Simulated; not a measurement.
# La3Ga3Mg3, a composed functional: a self-consistent calculation at fixed positions

Program: an electronic-structure code (development build), plane waves with its own PAW datasets. The cell is a known structure type with other elements put in, then strained and with its atoms displaced. It was generated, and needn't be a real material.

## Input

Lengths are in Å, energies in eV and positions fractional. Keys for the starting density, mixing and convergence are left out.

```yaml
crystal:
  lattice:
    - [3.759609, 6.518488, 0.001288]
    - [-3.761511, 6.519586, -0.001798]
    - [0.001877, -0.000179, 4.577164]
  atoms:
    - { symbol: La, position: [0.576443, 0.43391, 0.50268] }
    - { symbol: La, position: [0.427065, 0.010891, 0.522796] }
    - { symbol: La, position: [0.02759, 0.560483, 0.529509] }
    - { symbol: Ga, position: [0.326023, 0.346466, 0.00486] }
    - { symbol: Ga, position: [0.668836, 0.675937, 0.045994] }
    - { symbol: Ga, position: [0.008989, 0.004218, 0.527269] }
    - { symbol: Mg, position: [0.217269, 0.796478, 0.992991] }
    - { symbol: Mg, position: [0.756634, 0.974577, 0.978901] }
    - { symbol: Mg, position: [0.026758, 0.247163, 0.97388] }
kpoints:
  mp_grid: { grid: [3, 3, 4], shift: [0.0, 0.0, 0.0] }
magnetization:
  spin_polarized: false
scf:
  occupations: { method: fermi_dirac }
  lower_state_search: "off"
hamiltonian:
  pseudopotentials: { kind: paw }
  xc: { exchange: { b88: 0.73, rpbe: 0.27 }, correlation: pbe }
basis:
  ecutwfc: 420
```

## Result

- Free energy: -35968.5725 eV per cell, -3996.5081 eV per atom (its zero depends on the PAW datasets)
- Energy extrapolated to zero smearing: -35968.5041 eV per cell
- Valence electrons: 102
- k-points at the start of the run: 19
- Spin: not polarised

Electrons near each atom are the smooth valence density's integral over a sphere (radii in Å: La 1.40, Ga 1.40, Mg 1.40). The spheres may overlap, only waves up to 11 Å⁻¹ are summed, and the values aren't ionic charges.

| Atom | Electrons |
|---|---|
| La 1 | 8.21 |
| La 2 | 8.27 |
| La 3 | 8.26 |
| Ga 4 | 12.15 |
| Ga 5 | 12.09 |
| Ga 6 | 12.07 |
| Mg 7 | 8.98 |
| Mg 8 | 8.97 |
| Mg 9 | 9.00 |

Long-wave Fourier components of the smooth valence density, as its integral over the cell times exp(-iG·r), in electrons:

| h k l | d, Å | Re | Im |
|---|---|---|---|
| 1 1 0 | 6.519 | -0.57 | -0.37 |
| 0 1 0 | 6.516 | 4.18 | 0.75 |
| 1 0 0 | 6.514 | 4.86 | -3.53 |
| 0 0 1 | 4.577 | 15.3 | 3.62 |
| 1 2 0 | 3.763 | 16.4 | 3.98 |
| 2 1 0 | 3.763 | 16.1 | -7.24 |
| 1 -1 0 | 3.761 | 20.1 | 4.77 |
| 0 1 -1 | 3.747 | -8.55 | -1.92 |
| 1 0 1 | 3.746 | -3.19 | 4.55 |
| 1 1 -1 | 3.746 | -8.43 | -1.30 |
| 1 1 1 | 3.746 | -12.4 | 2.75 |
| 0 1 1 | 3.744 | -2.72 | 6.33 |
| 1 0 -1 | 3.744 | -7.96 | -5.25 |
| 2 2 0 | 3.260 | 3.29 | -2.91 |

This state isn't known to be the ground state.
